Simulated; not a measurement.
# C6H10, a composed functional: a self-consistent calculation at fixed positions

Program: an electronic-structure code (development build), plane waves with its own PAW datasets. The system is an isolated atom, molecule or cluster in a periodic box.

## Input

Lengths are in Å, energies in eV and positions fractional. Keys for the starting density, mixing and convergence are left out.

```yaml
crystal:
  lattice:
    - [15.719946, 0.0, 0.0]
    - [0.0, 14.260913, 0.0]
    - [0.0, 0.0, 13.883426]
  atoms:
    - { symbol: C, position: [0.574526395, 0.578551298, 0.521300849] }
    - { symbol: C, position: [0.501789704, 0.504122628, 0.51379975] }
    - { symbol: C, position: [0.440018316, 0.51628297, 0.462110303] }
    - { symbol: C, position: [0.373015968, 0.531049229, 0.403642789] }
    - { symbol: C, position: [0.615753089, 0.600434668, 0.424850678] }
    - { symbol: C, position: [0.51840667, 0.413197026, 0.571587761] }
    - { symbol: H, position: [0.623175129, 0.55688746, 0.576348031] }
    - { symbol: H, position: [0.546911814, 0.643455352, 0.545257467] }
    - { symbol: H, position: [0.323452253, 0.475449601, 0.402756579] }
    - { symbol: H, position: [0.359064979, 0.597643426, 0.366239005] }
    - { symbol: H, position: [0.627169825, 0.536131383, 0.385643651] }
    - { symbol: H, position: [0.676547747, 0.633682547, 0.43476478] }
    - { symbol: H, position: [0.569337509, 0.639736685, 0.387973227] }
    - { symbol: H, position: [0.494984671, 0.356544648, 0.529690217] }
    - { symbol: H, position: [0.583384729, 0.404935968, 0.586254657] }
    - { symbol: H, position: [0.477657219, 0.417612105, 0.633760995] }
kpoints:
  mp_grid: { grid: [1, 1, 1], shift: [0.0, 0.0, 0.0] }
magnetization:
  spin_polarized: false
scf:
  occupations: { method: fermi_dirac }
  lower_state_search: "off"
hamiltonian:
  pseudopotentials: { kind: paw }
  xc: { exchange: { pbe: 0.71, rpbe: 0.29 }, correlation: pbesol }
basis:
  ecutwfc: 420
```

## Result

- Free energy: -1670.3298 eV per cell, -104.3956 eV per atom (its zero depends on the PAW datasets)
- Energy extrapolated to zero smearing: -1670.2166 eV per cell
- Valence electrons: 34
- k-points at the start of the run: 1
- Spin: not polarised

Electrons near each atom are the smooth valence density's integral over a sphere (radii in Å: C 1.06, H 0.66). The spheres may overlap, only waves up to 11 Å⁻¹ are summed, and the values aren't ionic charges.

| Atom | Electrons |
|---|---|
| C 1 | 4.57 |
| C 2 | 4.84 |
| C 3 | 4.71 |
| C 4 | 4.52 |
| C 5 | 4.71 |
| C 6 | 4.67 |
| H 7 | 0.85 |
| H 8 | 0.91 |
| H 9 | 0.82 |
| H 10 | 0.83 |
| H 11 | 0.89 |
| H 12 | 0.90 |
| H 13 | 0.93 |
| H 14 | 0.92 |
| H 15 | 0.93 |
| H 16 | 0.89 |

Long-wave Fourier components of the smooth valence density, as its integral over the cell times exp(-iG·r), in electrons:

| h k l | d, Å | Re | Im |
|---|---|---|---|
| 1 0 0 | 15.720 | -28.2 | 2.20 |
| 0 1 0 | 14.261 | -29.4 | 4.83 |
| 0 0 1 | 13.883 | -29.8 | -3.23 |
| 1 1 0 | 10.562 | 21.9 | -3.96 |
| 1 -1 0 | 10.562 | 26.8 | 2.06 |
| 1 0 1 | 10.406 | 23.2 | -1.06 |
| 1 0 -1 | 10.406 | 26.5 | -3.57 |
| 0 1 1 | 9.948 | 29.5 | -1.29 |
| 0 1 -1 | 9.948 | 22.0 | -7.21 |
| 1 1 1 | 8.406 | -20.4 | 3.21 |
| 1 1 -1 | 8.406 | -18.1 | 4.53 |
| 1 -1 1 | 8.406 | -19.1 | -3.35 |
| 1 -1 -1 | 8.406 | -28.6 | 0.29 |
| 2 0 0 | 7.860 | 14.9 | -3.99 |

This state isn't known to be the ground state.
